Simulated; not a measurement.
# Ag2As4Ce2, revPBE +U: a self-consistent calculation at fixed positions

Program: an electronic-structure code (development build), plane waves with its own PAW datasets. The cell matches entry 1525868 of the Crystallography Open Database, at 1.032 times its volume per atom.

## Input

Lengths are in Å, energies in eV and positions fractional. Keys for the starting density, mixing and convergence are left out.

```yaml
crystal:
  lattice:
    - [4.12098103, 0.0, 0.0]
    - [0.0, 4.12098103, 0.0]
    - [0.0, 0.0, 10.63792591]
  atoms:
    - { symbol: Ag, position: [0.75, 0.25, 0.0] }
    - { symbol: Ag, position: [0.25, 0.75, 0.0] }
    - { symbol: As, position: [0.25, 0.25, 0.1747] }
    - { symbol: As, position: [0.75, 0.75, 0.8253] }
    - { symbol: Ce, position: [0.25, 0.25, 0.7293], spin: 1.0 }
    - { symbol: Ce, position: [0.75, 0.75, 0.2707], spin: -1.0 }
    - { symbol: As, position: [0.75, 0.25, 0.5] }
    - { symbol: As, position: [0.25, 0.75, 0.5] }
kpoints:
  mp_grid: { grid: [5, 5, 2], shift: [0.0, 0.0, 0.5] }
magnetization:
  spin_polarized: true
scf:
  occupations: { method: fermi_dirac }
hamiltonian:
  pseudopotentials: { kind: paw }
  xc: revpbe
  hubbard:
    projectors: all-electron-ortho-atomic
    sites: [{ species: Ce, l: f, u_eff: 4.22 }]
basis:
  ecutwfc: 420
```

## Result

- Free energy: -47803.5912 eV per cell, -5975.4489 eV per atom (its zero depends on the PAW datasets)
- Energy extrapolated to zero smearing: -47803.5530 eV per cell
- Valence electrons: 122
- k-points at the start of the run: 25 (the crystal's symmetry wasn't imposed)
- Spin: collinear
- Total spin moment of the cell: about 0.0 μB

Electrons near each atom are the smooth valence density's integral over a sphere (radii in Å: Ag 1.40, As 1.40, Ce 1.40). The spheres may overlap, only waves up to 11 Å⁻¹ are summed, and the values aren't ionic charges. The spin moments are the program's own, from other spheres that don't overlap.

| Atom | Electrons | Spin moment, μB |
|---|---|---|
| Ag 1 | 18.11 | 0.00 |
| Ag 2 | 18.11 | 0.00 |
| As 3 | 14.10 | 0.01 |
| As 4 | 14.10 | -0.01 |
| Ce 5 | 9.30 | 0.99 |
| Ce 6 | 9.30 | -0.99 |
| As 7 | 13.87 | 0.00 |
| As 8 | 13.87 | 0.00 |

Long-wave Fourier components of the smooth valence density, as the integral over the cell of the density times exp(-iG·r), in electrons:

| h k l | d, Å | Re | Im |
|---|---|---|---|
| 0 0 1 | 10.638 | 18.1 | 0.00 |
| 0 0 2 | 5.319 | 27.2 | 0.00 |
| 0 1 1 | 3.843 | -7.95 | 0.00 |
| 0 1 -1 | 3.843 | 7.95 | 0.00 |
| 1 0 1 | 3.843 | -7.95 | 0.00 |
| 1 0 -1 | 3.843 | 7.95 | 0.00 |
| 0 0 3 | 3.546 | -11.5 | 0.00 |
| 0 1 2 | 3.258 | -19.9 | 0.00 |
| 0 1 -2 | 3.258 | 19.9 | 0.00 |
| 1 0 2 | 3.258 | -19.9 | 0.00 |
| 1 0 -2 | 3.258 | 19.9 | 0.00 |
| 1 1 0 | 2.914 | 16.1 | 0.00 |
| 1 -1 0 | 2.914 | -16.1 | 0.00 |
| 1 1 1 | 2.810 | -2.88 | 0.01 |

This state isn't known to be the ground state. An open f shell has many self-consistent states, and a run often ends in a higher one.
